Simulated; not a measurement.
# PbF3Cs, a composed functional: a self-consistent calculation at fixed positions

Program: an electronic-structure code (development build), plane waves with its own PAW datasets. The cell is strained, with displaced atoms. It was generated, and needn't be a real material.

## Input

Lengths are in Å, energies in eV and positions fractional. Keys for the starting density, mixing and convergence are left out.

```yaml
crystal:
  lattice:
    - [4.784415, 0.048156, -0.07444]
    - [0.048156, 4.791454, 0.081768]
    - [-0.07444, 0.081768, 4.798624]
  atoms:
    - { symbol: Pb, position: [0.992248, 0.993368, 0.011584] }
    - { symbol: F, position: [0.505706, 0.00918, 0.990802] }
    - { symbol: F, position: [0.982532, 0.52923, 0.004129] }
    - { symbol: F, position: [0.971571, 0.020501, 0.479813] }
    - { symbol: Cs, position: [0.485409, 0.504268, 0.457138] }
kpoints:
  mp_grid: { grid: [4, 4, 4], shift: [0.5, 0.0, 0.0] }
magnetization:
  spin_polarized: false
scf:
  occupations: { method: fermi_dirac }
  lower_state_search: "off"
hamiltonian:
  pseudopotentials: { kind: paw }
  xc: { exchange: { pbe: 0.57, slater: 0.43 }, correlation: pbe }
basis:
  ecutwfc: 420
```

## Result

- Free energy: -19704.1251 eV per cell, -3940.8250 eV per atom (its zero depends on the PAW datasets)
- Energy extrapolated to zero smearing: -19704.1251 eV per cell
- Valence electrons: 44
- k-points at the start of the run: 32
- Spin: not polarised

Electrons near each atom are the smooth valence density's integral over a sphere (radii in Å: Pb 1.40, F 0.96, Cs 1.40). The spheres may overlap, only waves up to 11 Å⁻¹ are summed, and the values aren't ionic charges.

| Atom | Electrons |
|---|---|
| Pb 1 | 11.92 |
| F 2 | 6.65 |
| F 3 | 6.66 |
| F 4 | 6.66 |
| Cs 5 | 6.67 |

Long-wave Fourier components of the smooth valence density, as the integral over the cell of the density times exp(-iG·r), in electrons:

| h k l | d, Å | Re | Im |
|---|---|---|---|
| 0 0 1 | 4.795 | 11.6 | -2.84 |
| 0 1 0 | 4.789 | 11.4 | 0.52 |
| 1 0 0 | 4.782 | 11.2 | 2.08 |
| 0 1 1 | 3.448 | 6.39 | 1.90 |
| 1 0 -1 | 3.441 | 6.22 | 1.35 |
| 1 1 0 | 3.420 | 6.29 | 2.23 |
| 1 -1 0 | 3.349 | 6.04 | 0.45 |
| 1 0 1 | 3.334 | 6.06 | -0.31 |
| 0 1 -1 | 3.331 | 6.05 | 1.54 |
| 1 -1 -1 | 2.807 | -11.2 | -1.51 |
| 1 1 1 | 2.787 | -11.2 | -0.95 |
| 1 1 -1 | 2.781 | -11.4 | 3.03 |
| 1 -1 1 | 2.688 | -10.3 | -5.23 |
| 0 0 2 | 2.397 | 21.1 | 1.50 |

This state isn't known to be the ground state.
